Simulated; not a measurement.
# Ga2CdS4, PBE: a self-consistent calculation at fixed positions

Program: an electronic-structure code (development build), plane waves with its own PAW datasets. The cell is strained, with displaced atoms. It was generated, and needn't be a real material.

## Input

Lengths are in Å, energies in eV and positions fractional. Keys for the starting density, mixing and convergence are left out.

```yaml
crystal:
  lattice:
    - [0.043507, 5.747659, -0.024036]
    - [5.603162, 0.043507, -0.049276]
    - [2.867847, 2.917295, -5.148421]
  atoms:
    - { symbol: Ga, position: [0.499661, 0.484303, 0.003792] }
    - { symbol: Ga, position: [0.750743, 0.25562, 0.500731] }
    - { symbol: Cd, position: [0.003352, 0.002717, 0.999169] }
    - { symbol: S, position: [0.406056, 0.402268, 0.716745] }
    - { symbol: S, position: [0.589292, 0.12421, 0.27975] }
    - { symbol: S, position: [0.88011, 0.870802, 0.717083] }
    - { symbol: S, position: [0.135556, 0.605613, 0.277139] }
kpoints:
  mp_grid: { grid: [4, 4, 4], shift: [0.5, 0.0, 0.0] }
magnetization:
  spin_polarized: false
scf:
  occupations: { method: methfessel_paxton, width: 0.0309 }
  lower_state_search: "off"
hamiltonian:
  pseudopotentials: { kind: paw }
  xc: pbe
basis:
  ecutwfc: 420
```

## Result

- Free energy: -19433.4362 eV per cell, -2776.2052 eV per atom (its zero depends on the PAW datasets)
- Energy extrapolated to zero smearing: -19433.4362 eV per cell
- Valence electrons: 70
- k-points at the start of the run: 32
- Spin: not polarised

Electrons near each atom are the smooth valence density's integral over a sphere (radii in Å: Ga 1.40, Cd 1.40, S 1.32). The spheres may overlap, only waves up to 11 Å⁻¹ are summed, and the values aren't ionic charges.

| Atom | Electrons |
|---|---|
| Ga 1 | 12.09 |
| Ga 2 | 12.21 |
| Cd 3 | 18.72 |
| S 4 | 5.36 |
| S 5 | 5.34 |
| S 6 | 5.30 |
| S 7 | 5.31 |

Long-wave Fourier components of the smooth valence density, as the integral over the cell of the density times exp(-iG·r), in electrons:

| h k l | d, Å | Re | Im |
|---|---|---|---|
| 0 0 1 | 5.111 | 13.5 | -0.17 |
| 1 0 1 | 5.027 | 4.59 | -10.6 |
| 1 0 0 | 4.992 | 4.68 | 10.2 |
| 0 1 1 | 4.949 | 5.49 | 9.71 |
| 0 1 0 | 4.877 | 4.66 | -12.0 |
| 1 1 1 | 4.042 | 15.7 | 0.29 |
| 1 -1 0 | 3.981 | 15.6 | -1.79 |
| 1 1 2 | 3.199 | 32.7 | -11.7 |
| 1 -1 -1 | 3.151 | 32.0 | -11.5 |
| 1 1 0 | 3.143 | 32.5 | 11.2 |
| 1 -1 1 | 3.131 | 32.1 | 10.2 |
| 1 0 2 | 2.942 | 5.47 | 9.19 |
| 0 1 2 | 2.934 | 4.76 | -9.33 |
| 1 0 -1 | 2.920 | 5.37 | -9.52 |

This state isn't known to be the ground state.
